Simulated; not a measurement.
# O, PBE0: a self-consistent calculation at fixed positions

Program: an electronic-structure code (development build), plane waves with its own PAW datasets. The system is an isolated atom, molecule or cluster in a periodic box.

## Input

Lengths are in Å, energies in eV and positions fractional. Keys for the starting density, mixing and convergence are left out.

```yaml
crystal:
  lattice:
    - [10.732625, 0.0, 0.0]
    - [0.0, 10.732625, 0.0]
    - [0.0, 0.0, 10.732625]
  atoms:
    - { symbol: O, position: [0.5, 0.5, 0.5], spin: 2.0 }
kpoints:
  mp_grid: { grid: [1, 1, 1], shift: [0, 0, 0] }
magnetization:
  spin_polarized: true
scf:
  occupations: { method: fermi_dirac }
hamiltonian:
  pseudopotentials: { kind: paw }
  xc: pbe0
basis:
  ecutwfc: 420
```

## Result

- Free energy: -562.0494 eV per cell, -562.0494 eV per atom (its zero depends on the PAW datasets)
- Energy extrapolated to zero smearing: -562.0494 eV per cell
- Valence electrons: 6
- k-points at the start of the run: 1
- Spin: collinear
- Total spin moment of the cell: about 2.0 μB

Electrons near each atom are the smooth valence density's integral over a sphere (radii in Å: O 0.95). The spheres may overlap, only waves up to 11 Å⁻¹ are summed, and the values aren't ionic charges. The spin moments are the program's own, from other spheres that don't overlap.

| Atom | Electrons | Spin moment, μB |
|---|---|---|
| O 1 | 5.04 | 2.00 |

Long-wave Fourier components of the smooth valence density, as its integral over the cell times exp(-iG·r), in electrons:

| h k l | d, Å | Re | Im |
|---|---|---|---|
| 0 0 1 | 10.733 | -5.82 | 0.00 |
| 0 1 0 | 10.733 | -5.83 | 0.00 |
| 1 0 0 | 10.733 | -5.81 | 0.00 |
| 0 1 1 | 7.589 | 5.66 | 0.00 |
| 0 1 -1 | 7.589 | 5.67 | 0.00 |
| 1 0 1 | 7.589 | 5.67 | 0.00 |
| 1 0 -1 | 7.589 | 5.60 | 0.00 |
| 1 1 0 | 7.589 | 5.65 | 0.00 |
| 1 -1 0 | 7.589 | 5.65 | 0.00 |
| 1 1 1 | 6.197 | -5.53 | 0.00 |
| 1 1 -1 | 6.197 | -5.45 | 0.00 |
| 1 -1 1 | 6.197 | -5.52 | 0.00 |
| 1 -1 -1 | 6.197 | -5.45 | 0.00 |
| 0 0 2 | 5.366 | 5.33 | 0.00 |

This state isn't known to be the ground state.
